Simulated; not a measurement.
# Ce2Ge2Os2, HSE06: a self-consistent calculation at fixed positions

Program: an electronic-structure code (development build), plane waves with its own PAW datasets. The cell is a known structure type with other elements put in, then strained and with its atoms displaced. It was generated, and needn't be a real material.

## Input

Lengths are in Å, energies in eV and positions fractional. Keys for the starting density, mixing and convergence are left out.

```yaml
crystal:
  lattice:
    - [4.275305, -0.013988, 0.044841]
    - [-0.013988, 4.326575, 0.068157]
    - [0.074858, 0.11378, 7.399133]
  atoms:
    - { symbol: Ce, position: [0.242746, 0.291652, 0.711473] }
    - { symbol: Ce, position: [0.728421, 0.73957, 0.334509] }
    - { symbol: Ge, position: [0.267494, 0.269416, 0.174691] }
    - { symbol: Ge, position: [0.794964, 0.743, 0.859445] }
    - { symbol: Os, position: [0.717951, 0.228141, 0.015577] }
    - { symbol: Os, position: [0.267217, 0.758462, 0.009319] }
kpoints:
  mp_grid: { grid: [3, 3, 1], shift: [0, 0, 0] }
magnetization:
  spin_polarized: false
scf:
  occupations: { method: fermi_dirac }
hamiltonian:
  pseudopotentials: { kind: paw }
  xc: hse06
basis:
  ecutwfc: 420
```

## Result

The hybrid ran on the mesh above. Its free energy and density were then corrected to a 4×4×3 mesh, by adding the change that a PBE run showed between the two meshes.

- Free energy: -44521.9853 eV per cell, -7420.3309 eV per atom (its zero depends on the PAW datasets)
- Valence electrons: 84
- k-points at the start of the run: 5
- Spin: not polarised

Electrons near each atom are the smooth valence density's integral over a sphere (radii in Å: Ce 1.40, Ge 1.40, Os 1.40). The spheres may overlap, only waves up to 11 Å⁻¹ are summed, and the values aren't ionic charges.

| Atom | Electrons |
|---|---|
| Ce 1 | 9.24 |
| Ce 2 | 9.20 |
| Ge 3 | 13.57 |
| Ge 4 | 13.59 |
| Os 5 | 15.15 |
| Os 6 | 15.14 |

Long-wave Fourier components of the smooth valence density, as its integral over the cell times exp(-iG·r), in electrons:

| h k l | d, Å | Re | Im |
|---|---|---|---|
| 0 0 1 | 7.395 | 35.8 | -2.71 |
| 0 1 0 | 4.325 | -1.95 | 0.39 |
| 1 0 0 | 4.275 | -2.42 | -0.63 |
| 0 1 1 | 3.785 | -5.39 | -0.22 |
| 1 0 1 | 3.735 | -7.66 | 4.58 |
| 0 0 2 | 3.698 | 4.44 | 1.02 |
| 0 1 -1 | 3.684 | 9.09 | 1.00 |
| 1 0 -1 | 3.668 | 4.37 | -4.74 |
| 1 -1 0 | 3.051 | 9.39 | -1.45 |
| 1 1 0 | 3.030 | -9.96 | 6.30 |
| 0 1 2 | 2.855 | -19.2 | 5.71 |
| 1 1 1 | 2.840 | 8.42 | 3.49 |
| 1 -1 -1 | 2.828 | -11.6 | -2.44 |
| 1 0 2 | 2.826 | -23.1 | 8.23 |

This state isn't known to be the ground state.
